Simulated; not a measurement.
# Pt2Ga2, a composed functional: a self-consistent calculation at fixed positions

Program: an electronic-structure code (development build), plane waves with its own PAW datasets. The cell is a known structure type with other elements put in, at an estimated volume. It was generated, and needn't be a real material.

## Input

Lengths are in Å, energies in eV and positions fractional. Keys for the starting density, mixing and convergence are left out.

```yaml
crystal:
  lattice:
    - [1.927871, 3.339167, 0.0]
    - [-1.927871, 3.339167, 0.0]
    - [0.0, 0.0, 4.6595]
  atoms:
    - { symbol: Pt, position: [0.3333, 0.3334, 0.25] }
    - { symbol: Pt, position: [0.6666, 0.6667, 0.75] }
    - { symbol: Ga, position: [0.0, 0.0, 0.0] }
    - { symbol: Ga, position: [0.0, 0.0, 0.5] }
kpoints:
  mp_grid: { grid: [5, 5, 4], shift: [0.0, 0.0, 0.5] }
magnetization:
  spin_polarized: false
scf:
  occupations: { method: gaussian, width: 0.1324 }
  lower_state_search: "off"
hamiltonian:
  pseudopotentials: { kind: paw }
  xc: { exchange: r2scan, correlation: pbesol }
basis:
  ecutwfc: 500
```

## Result

- Free energy: -32692.3910 eV per cell, -8173.0977 eV per atom (its zero depends on the PAW datasets)
- Energy extrapolated to zero smearing: -32692.3755 eV per cell
- Valence electrons: 62
- k-points at the start of the run: 18
- Spin: not polarised

Electrons near each atom are the smooth valence density's integral over a sphere (radii in Å: Pt 1.40, Ga 1.40). The spheres may overlap, only waves up to 11 Å⁻¹ are summed, and the values aren't ionic charges.

| Atom | Electrons |
|---|---|
| Pt 1 | 17.24 |
| Pt 2 | 17.24 |
| Ga 3 | 12.83 |
| Ga 4 | 12.83 |

Long-wave Fourier components of the smooth valence density, as the integral over the cell of the density times exp(-iG·r), in electrons:

| h k l | d, Å | Re | Im |
|---|---|---|---|
| 0 1 0 | 3.339 | 7.24 | 0.00 |
| 1 0 0 | 3.339 | 7.24 | 0.00 |
| 1 1 0 | 3.339 | 7.25 | 0.00 |
| 0 1 1 | 2.714 | -17.1 | 0.01 |
| 0 1 -1 | 2.714 | 17.1 | -0.01 |
| 1 0 1 | 2.714 | -17.1 | -0.01 |
| 1 0 -1 | 2.714 | 17.1 | 0.01 |
| 1 1 1 | 2.714 | 17.1 | 0.00 |
| 1 1 -1 | 2.714 | -17.1 | 0.00 |
| 0 0 2 | 2.330 | -0.82 | 0.00 |
| 1 -1 0 | 1.928 | 25.5 | 0.01 |
| 1 2 0 | 1.928 | 25.5 | 0.00 |
| 2 1 0 | 1.928 | 25.5 | 0.00 |
| 0 1 2 | 1.911 | 19.2 | 0.00 |

This state isn't known to be the ground state.
